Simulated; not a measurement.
# SrMoP2O8, r2SCAN: a self-consistent calculation at fixed positions

Program: an electronic-structure code (development build), plane waves with its own PAW datasets. The cell is a known structure type with other elements put in, at an estimated volume. It was generated, and needn't be a real material.

## Input

Lengths are in Å, energies in eV and positions fractional. Keys for the starting density, mixing and convergence are left out.

```yaml
crystal:
  lattice:
    - [4.080294, 2.621655, 0.0]
    - [4.080294, -2.621655, 0.0]
    - [0.647043, 0.0, -7.74102]
  atoms:
    - { symbol: Sr, position: [0.0, 0.0, 0.0] }
    - { symbol: Mo, position: [0.0, 0.0, 0.5] }
    - { symbol: P, position: [0.6294, 0.6294, 0.7101] }
    - { symbol: P, position: [0.3706, 0.3706, 0.2899] }
    - { symbol: O, position: [0.2852, 0.7632, 0.6877] }
    - { symbol: O, position: [0.2368, 0.7148, 0.3123] }
    - { symbol: O, position: [0.7148, 0.2368, 0.3123] }
    - { symbol: O, position: [0.7632, 0.2852, 0.6877] }
    - { symbol: O, position: [0.7652, 0.7652, 0.5608] }
    - { symbol: O, position: [0.2348, 0.2348, 0.4392] }
    - { symbol: O, position: [0.6862, 0.6862, 0.8878] }
    - { symbol: O, position: [0.3138, 0.3138, 0.1122] }
kpoints:
  mp_grid: { grid: [4, 4, 3], shift: [0.0, 0.0, 0.0] }
magnetization:
  spin_polarized: false
scf:
  occupations: { method: gaussian, width: 0.0193 }
  lower_state_search: "off"
hamiltonian:
  pseudopotentials: { kind: paw }
  xc: r2scan
basis:
  ecutwfc: 500
```

## Result

- Free energy: -14598.6350 eV per cell, -1216.5529 eV per atom (its zero depends on the PAW datasets)
- Energy extrapolated to zero smearing: -14598.6334 eV per cell
- Valence electrons: 82
- k-points at the start of the run: 17
- Spin: not polarised

Electrons near each atom are the smooth valence density's integral over a sphere (radii in Å: Sr 1.40, Mo 1.40, P 1.39, O 0.95). The spheres may overlap, only waves up to 11 Å⁻¹ are summed, and the values aren't ionic charges.

| Atom | Electrons |
|---|---|
| Sr 1 | 7.87 |
| Mo 2 | 13.16 |
| P 3 | 10.04 |
| P 4 | 10.04 |
| O 5 | 5.97 |
| O 6 | 5.97 |
| O 7 | 5.97 |
| O 8 | 5.97 |
| O 9 | 5.99 |
| O 10 | 5.99 |
| O 11 | 5.93 |
| O 12 | 5.93 |

Long-wave Fourier components of the smooth valence density, as its integral over the cell times exp(-iG·r), in electrons:

| h k l | d, Å | Re | Im |
|---|---|---|---|
| 0 0 1 | 7.741 | -16.7 | 0.00 |
| 0 1 0 | 4.407 | 8.14 | 0.00 |
| 1 0 0 | 4.407 | 8.14 | 0.00 |
| 1 1 0 | 4.066 | 17.8 | 0.00 |
| 0 1 1 | 3.906 | -19.6 | 0.00 |
| 1 0 1 | 3.906 | -19.6 | 0.00 |
| 0 0 2 | 3.870 | 5.54 | 0.00 |
| 0 1 -1 | 3.757 | 7.20 | 0.00 |
| 1 0 -1 | 3.757 | 7.20 | 0.00 |
| 1 1 1 | 3.730 | 6.96 | 0.00 |
| 1 1 -1 | 3.482 | -19.7 | 0.00 |
| 0 1 2 | 2.975 | 13.7 | 0.00 |
| 1 0 2 | 2.975 | 13.7 | 0.00 |
| 1 1 2 | 2.928 | -4.97 | 0.00 |

This state isn't known to be the ground state.
